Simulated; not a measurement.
# SeCe3Ge, PBE: a self-consistent calculation at fixed positions

Program: an electronic-structure code (development build), plane waves with its own PAW datasets. The cell is a known structure type with other elements put in, at an estimated volume. It was generated, and needn't be a real material.

## Input

Lengths are in Å, energies in eV and positions fractional. Keys for the starting density, mixing and convergence are left out.

```yaml
crystal:
  lattice:
    - [5.340365, 0.0, 0.0]
    - [0.0, 5.340365, 0.0]
    - [0.0, 0.0, 5.340365]
  atoms:
    - { symbol: Se, position: [0.5, 0.5, 0.5] }
    - { symbol: Ce, position: [0.5, 0.5, 0.0] }
    - { symbol: Ce, position: [0.0, 0.5, 0.5] }
    - { symbol: Ce, position: [0.5, 0.0, 0.5] }
    - { symbol: Ge, position: [0.0, 0.0, 0.0] }
kpoints:
  mp_grid: { grid: [4, 4, 4], shift: [0.5, 0.5, 0.5] }
magnetization:
  spin_polarized: false
scf:
  occupations: { method: cold, width: 0.1213 }
  lower_state_search: "off"
hamiltonian:
  pseudopotentials: { kind: paw }
  xc: pbe
basis:
  ecutwfc: 420
```

## Result

- Free energy: -29492.7773 eV per cell, -5898.5555 eV per atom (its zero depends on the PAW datasets)
- Energy extrapolated to zero smearing: -29492.7788 eV per cell
- Valence electrons: 66
- k-points at the start of the run: 4
- Spin: not polarised

Electrons near each atom are the smooth valence density's integral over a sphere (radii in Å: Se 1.40, Ce 1.40, Ge 1.40). The spheres may overlap, only waves up to 11 Å⁻¹ are summed, and the values aren't ionic charges.

| Atom | Electrons |
|---|---|
| Se 1 | 15.74 |
| Ce 2 | 9.44 |
| Ce 3 | 9.44 |
| Ce 4 | 9.44 |
| Ge 5 | 12.54 |

Long-wave Fourier components of the smooth valence density, as its integral over the cell times exp(-iG·r), in electrons:

| h k l | d, Å | Re | Im |
|---|---|---|---|
| 0 0 1 | 5.340 | -10.3 | 0.00 |
| 0 1 0 | 5.340 | -10.3 | 0.00 |
| 1 0 0 | 5.340 | -10.3 | 0.00 |
| 0 1 1 | 3.776 | 17.1 | 0.00 |
| 0 1 -1 | 3.776 | 17.1 | 0.00 |
| 1 0 1 | 3.776 | 17.1 | 0.00 |
| 1 0 -1 | 3.776 | 17.1 | 0.00 |
| 1 1 0 | 3.776 | 17.1 | 0.00 |
| 1 -1 0 | 3.776 | 17.1 | 0.00 |
| 1 1 1 | 3.083 | 13.0 | 0.00 |
| 1 1 -1 | 3.083 | 13.0 | 0.00 |
| 1 -1 1 | 3.083 | 13.0 | 0.00 |
| 1 -1 -1 | 3.083 | 13.0 | 0.00 |
| 0 0 2 | 2.670 | 29.9 | 0.00 |

This state isn't known to be the ground state.
